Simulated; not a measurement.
# Zn6Ge4, a composed functional: a self-consistent calculation at fixed positions

Program: an electronic-structure code (development build), plane waves with its own PAW datasets. The cell is a crystal's, with a point defect. It was generated, and needn't be a real material.

## Input

Lengths are in Å, energies in eV and positions fractional. Keys for the starting density, mixing and convergence are left out.

```yaml
crystal:
  lattice:
    - [5.450014, -0.034681, 0.044117]
    - [-0.034681, 5.484615, 0.15633]
    - [0.044117, 0.15633, 5.608157]
  atoms:
    - { symbol: Zn, position: [0.012257, 0.504552, 0.510087] }
    - { symbol: Zn, position: [0.998884, 0.497936, 0.002401] }
    - { symbol: Zn, position: [0.49568, 0.999026, 0.498477] }
    - { symbol: Zn, position: [0.997021, 0.999819, 0.499303] }
    - { symbol: Ge, position: [0.502631, 0.006089, 0.003409] }
    - { symbol: Zn, position: [0.500001, 0.493525, 0.001449] }
    - { symbol: Ge, position: [0.245311, 0.258132, 0.244513] }
    - { symbol: Ge, position: [0.25073, 0.761817, 0.744754] }
    - { symbol: Ge, position: [0.752517, 0.754236, 0.244386] }
    - { symbol: Zn, position: [0.755089, 0.249818, 0.75671] }
kpoints:
  mp_grid: { grid: [4, 4, 3], shift: [0.5, 0.0, 0.0] }
magnetization:
  spin_polarized: false
scf:
  occupations: { method: gaussian, width: 0.0316 }
  lower_state_search: "off"
hamiltonian:
  pseudopotentials: { kind: paw }
  xc: { exchange: r2scan, correlation: pbesol }
basis:
  ecutwfc: 500
```

## Result

- Free energy: -37212.2200 eV per cell, -3721.2220 eV per atom (its zero depends on the PAW datasets)
- Energy extrapolated to zero smearing: -37212.2188 eV per cell
- Valence electrons: 128
- k-points at the start of the run: 24
- Spin: not polarised

Electrons near each atom are the smooth valence density's integral over a sphere (radii in Å: Zn 1.40, Ge 1.40). The spheres may overlap, only waves up to 11 Å⁻¹ are summed, and the values aren't ionic charges.

| Atom | Electrons |
|---|---|
| Zn 1 | 11.52 |
| Zn 2 | 11.64 |
| Zn 3 | 11.63 |
| Zn 4 | 11.64 |
| Ge 5 | 13.29 |
| Zn 6 | 11.63 |
| Ge 7 | 13.50 |
| Ge 8 | 13.48 |
| Ge 9 | 13.32 |
| Zn 10 | 11.69 |

Long-wave Fourier components of the smooth valence density, as its integral over the cell times exp(-iG·r), in electrons:

| h k l | d, Å | Re | Im |
|---|---|---|---|
| 0 0 1 | 5.601 | 2.60 | -1.68 |
| 0 1 0 | 5.478 | 2.29 | 1.01 |
| 1 0 0 | 5.449 | -0.84 | -2.34 |
| 0 1 1 | 4.032 | -19.5 | -1.70 |
| 1 0 1 | 3.938 | -18.9 | 2.45 |
| 1 -1 0 | 3.889 | -18.9 | 0.44 |
| 1 0 -1 | 3.874 | -21.8 | 1.23 |
| 1 1 0 | 3.838 | -21.7 | 1.18 |
| 0 1 -1 | 3.810 | -16.0 | -2.38 |
| 1 1 1 | 3.244 | -0.38 | 38.9 |
| 1 -1 -1 | 3.238 | -2.00 | 38.5 |
| 1 -1 1 | 3.153 | 0.59 | -39.8 |
| 1 1 -1 | 3.093 | -3.64 | -37.8 |
| 0 0 2 | 2.800 | 13.8 | -2.85 |

This state isn't known to be the ground state.
